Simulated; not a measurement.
# Zr2Cl2, r2SCAN50: a self-consistent calculation at fixed positions

Program: an electronic-structure code (development build), plane waves with its own PAW datasets. The cell is a known structure type with other elements put in, at an estimated volume. It was generated, and needn't be a real material.

## Input

Lengths are in Å, energies in eV and positions fractional. Keys for the starting density, mixing and convergence are left out.

```yaml
crystal:
  lattice:
    - [3.385036, 0.0, 0.0]
    - [-1.692518, 2.931533, 0.0]
    - [-1.692518, 0.977178, 9.041643]
  atoms:
    - { symbol: Zr, position: [0.2092, 0.7908, 0.6276] }
    - { symbol: Zr, position: [0.7908, 0.2092, 0.3724] }
    - { symbol: Cl, position: [0.3917, 0.6083, 0.1751] }
    - { symbol: Cl, position: [0.6083, 0.3917, 0.8249] }
kpoints:
  mp_grid: { grid: [4, 4, 1], shift: [0, 0, 0] }
magnetization:
  spin_polarized: false
scf:
  occupations: { method: fermi_dirac, width: 0.0104 }
hamiltonian:
  pseudopotentials: { kind: paw }
  xc: r2scan50
basis:
  ecutwfc: 500
```

## Result

The hybrid ran on the mesh above. Its free energy and density were then corrected to a 6×6×2 mesh, by adding the change that an r2SCAN run showed between the two meshes.

- Free energy: -10560.2451 eV per cell, -2640.0613 eV per atom (its zero depends on the PAW datasets)
- Valence electrons: 38
- k-points at the start of the run: 7
- Spin: not polarised

Electrons near each atom are the smooth valence density's integral over a sphere (radii in Å: Zr 1.40, Cl 1.28). The spheres may overlap, only waves up to 11 Å⁻¹ are summed, and the values aren't ionic charges.

| Atom | Electrons |
|---|---|
| Zr 1 | 9.90 |
| Zr 2 | 9.90 |
| Cl 3 | 6.32 |
| Cl 4 | 6.32 |

Long-wave Fourier components of the smooth valence density, as its integral over the cell times exp(-iG·r), in electrons:

| h k l | d, Å | Re | Im |
|---|---|---|---|
| 0 0 1 | 9.042 | -9.35 | 0.00 |
| 0 0 2 | 4.521 | -6.24 | 0.00 |
| 0 0 3 | 3.014 | 1.58 | 0.00 |
| 0 1 0 | 2.915 | -2.30 | 0.00 |
| 1 0 0 | 2.915 | -2.30 | 0.00 |
| 1 -1 -1 | 2.915 | -2.31 | 0.00 |
| 0 1 1 | 2.865 | -8.13 | 0.00 |
| 1 0 -1 | 2.865 | -8.13 | 0.00 |
| 1 -1 0 | 2.865 | -8.12 | 0.00 |
| 0 1 -1 | 2.691 | -0.25 | 0.00 |
| 1 0 1 | 2.691 | -0.25 | 0.00 |
| 1 -1 -2 | 2.691 | -0.25 | 0.00 |
| 0 1 2 | 2.579 | 14.3 | 0.00 |
| 1 0 -2 | 2.579 | 14.3 | 0.00 |

This state isn't known to be the ground state.
